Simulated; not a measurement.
# Ir4Cm2, PBE: a self-consistent calculation at fixed positions

Program: an electronic-structure code (development build), plane waves with its own PAW datasets. The cell is strained, with displaced atoms. It was generated, and needn't be a real material.

## Input

Lengths are in Å, energies in eV and positions fractional. Keys for the starting density, mixing and convergence are left out.

```yaml
crystal:
  lattice:
    - [-0.033385, 3.786604, 3.835593]
    - [3.800633, 7.9e-05, 3.80213]
    - [3.798442, 3.750949, 0.00227]
  atoms:
    - { symbol: Ir, position: [0.619053, 0.619017, 0.633077], spin: 1.0 }
    - { symbol: Ir, position: [0.104509, 0.628074, 0.636819], spin: -1.0 }
    - { symbol: Ir, position: [0.630941, 0.614813, 0.130307], spin: 1.0 }
    - { symbol: Ir, position: [0.627698, 0.110049, 0.628605], spin: -1.0 }
    - { symbol: Cm, position: [0.027675, 0.018625, 0.972867], spin: 7.0 }
    - { symbol: Cm, position: [0.237364, 0.267884, 0.235264], spin: -7.0 }
kpoints:
  mp_grid: { grid: [4, 4, 4], shift: [0.5, 0.0, 0.5] }
magnetization:
  spin_polarized: true
scf:
  occupations: { method: fermi_dirac }
hamiltonian:
  pseudopotentials: { kind: paw }
  xc: pbe
basis:
  ecutwfc: 420
```

## Result

- Free energy: -80133.7522 eV per cell, -13355.6254 eV per atom (its zero depends on the PAW datasets)
- Energy extrapolated to zero smearing: -80133.6815 eV per cell
- Valence electrons: 104
- k-points at the start of the run: 32
- Spin: collinear
- Total spin moment of the cell: about 0.0 μB

Electrons near each atom are the smooth valence density's integral over a sphere (radii in Å: Ir 1.40, Cm 1.40). The spheres may overlap, only waves up to 11 Å⁻¹ are summed, and the values aren't ionic charges. The spin moments are the program's own, from other spheres that don't overlap.

| Atom | Electrons | Spin moment, μB |
|---|---|---|
| Ir 1 | 16.12 | 0.01 |
| Ir 2 | 16.14 | 0.00 |
| Ir 3 | 16.13 | 0.01 |
| Ir 4 | 16.13 | -0.01 |
| Cm 5 | 15.51 | 6.56 |
| Cm 6 | 15.49 | -6.58 |

Long-wave Fourier components of the smooth valence density, as its integral over the cell times exp(-iG·r), in electrons:

| h k l | d, Å | Re | Im |
|---|---|---|---|
| 1 0 0 | 4.428 | -3.45 | 4.75 |
| 1 1 1 | 4.377 | -5.84 | -7.65 |
| 0 1 0 | 4.377 | -7.01 | 4.21 |
| 0 0 1 | 4.373 | -3.42 | 8.84 |
| 1 1 0 | 3.817 | -1.52 | -3.08 |
| 0 1 1 | 3.816 | -2.54 | 0.88 |
| 1 0 1 | 3.768 | -0.26 | -2.09 |
| 1 0 -1 | 2.710 | 16.6 | -3.94 |
| 2 1 1 | 2.695 | 16.5 | -3.36 |
| 1 -1 0 | 2.694 | 16.7 | -0.09 |
| 1 2 1 | 2.688 | 16.6 | -3.66 |
| 0 1 -1 | 2.669 | 16.1 | -4.72 |
| 1 1 2 | 2.669 | 16.5 | 2.22 |
| 2 1 0 | 2.312 | 14.5 | 15.3 |

This state isn't known to be the ground state. An open f shell has many self-consistent states, and a run often ends in a higher one.
